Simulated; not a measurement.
# F2O8Cl3Pb4LiAl2, PBE: a self-consistent calculation at fixed positions

Program: an electronic-structure code (development build), plane waves with its own PAW datasets. The cell is a stack of two films. It was generated, and needn't be a real material.

## Input

Lengths are in Å, energies in eV and positions fractional. Keys for the starting density, mixing and convergence are left out.

```yaml
crystal:
  lattice:
    - [6.143934, -0.121784, -0.096562]
    - [2.623168, -4.927608, -0.076209]
    - [-0.218517, 0.102957, 13.419544]
  atoms:
    - { symbol: F, position: [0.553988, 0.708153, 0.066929] }
    - { symbol: F, position: [0.571424, 0.250852, 0.081753] }
    - { symbol: O, position: [0.566599, 0.713025, 0.33854] }
    - { symbol: O, position: [0.570972, 0.188993, 0.323662] }
    - { symbol: Cl, position: [0.054264, 0.262517, 0.217213] }
    - { symbol: Cl, position: [0.035112, 0.743653, 0.462167] }
    - { symbol: Pb, position: [0.351487, 0.535785, 0.215562] }
    - { symbol: Pb, position: [0.374066, 0.068593, 0.445188] }
    - { symbol: Pb, position: [0.765424, 0.851031, 0.206272] }
    - { symbol: Pb, position: [0.786656, 0.339932, 0.457914] }
    - { symbol: Li, position: [0.086451, 0.338097, 0.820604] }
    - { symbol: Al, position: [0.693986, 0.001481, 0.852257] }
    - { symbol: Al, position: [0.404512, 0.678507, 0.844273] }
    - { symbol: O, position: [0.721503, 0.696881, 0.890053] }
    - { symbol: O, position: [0.453915, 0.344384, 0.885002] }
    - { symbol: O, position: [0.049504, 0.962946, 0.894286] }
    - { symbol: O, position: [0.033994, 0.706378, 0.788882] }
    - { symbol: O, position: [0.709888, 0.314814, 0.779913] }
    - { symbol: O, position: [0.441417, 0.953927, 0.790657] }
    - { symbol: Cl, position: [0.071219, 0.353586, 0.647214] }
kpoints:
  mp_grid: { grid: [4, 4, 2], shift: [0.0, 0.5, 0.0] }
magnetization:
  spin_polarized: false
scf:
  occupations: { method: fermi_dirac }
  lower_state_search: "off"
hamiltonian:
  pseudopotentials: { kind: paw }
  xc: pbe
basis:
  ecutwfc: 420
```

## Result

- Free energy: -58294.9660 eV per cell, -2914.7483 eV per atom (its zero depends on the PAW datasets)
- Energy extrapolated to zero smearing: -58294.7503 eV per cell
- Valence electrons: 148
- k-points at the start of the run: 16
- Spin: not polarised

Electrons near each atom are the smooth valence density's integral over a sphere (radii in Å: F 0.96, O 0.95, Cl 1.28, Pb 1.40, Li 1.40, Al 1.40). The spheres may overlap, only waves up to 11 Å⁻¹ are summed, and the values aren't ionic charges.

| Atom | Electrons |
|---|---|
| F 1 | 6.56 |
| F 2 | 6.60 |
| O 3 | 5.54 |
| O 4 | 5.59 |
| Cl 5 | 6.17 |
| Cl 6 | 6.16 |
| Pb 7 | 11.86 |
| Pb 8 | 11.87 |
| Pb 9 | 11.83 |
| Pb 10 | 11.79 |
| Li 11 | 2.95 |
| Al 12 | 3.72 |
| Al 13 | 2.87 |
| O 14 | 5.56 |
| O 15 | 5.61 |
| O 16 | 5.39 |
| O 17 | 5.38 |
| O 18 | 5.38 |
| O 19 | 5.62 |
| Cl 20 | 6.09 |

Long-wave Fourier components of the smooth valence density, as its integral over the cell times exp(-iG·r), in electrons:

| h k l | d, Å | Re | Im |
|---|---|---|---|
| 0 0 1 | 13.413 | 0.52 | -17.8 |
| 0 0 2 | 6.707 | -16.5 | 25.7 |
| 1 0 0 | 5.365 | -18.8 | 12.8 |
| 1 1 0 | 5.026 | -5.15 | 2.90 |
| 1 0 -1 | 5.018 | -15.7 | -12.8 |
| 1 0 1 | 4.946 | -5.25 | 21.5 |
| 0 1 0 | 4.874 | -3.31 | -3.76 |
| 1 1 -1 | 4.761 | -0.10 | 11.0 |
| 1 1 1 | 4.654 | 13.5 | 9.77 |
| 0 1 -1 | 4.602 | -6.17 | 11.7 |
| 0 1 1 | 4.560 | 0.69 | 14.0 |
| 0 0 3 | 4.471 | -36.9 | -8.64 |
| 1 0 -2 | 4.234 | 1.46 | 7.86 |
| 1 0 2 | 4.147 | -4.05 | -3.26 |

This state isn't known to be the ground state.
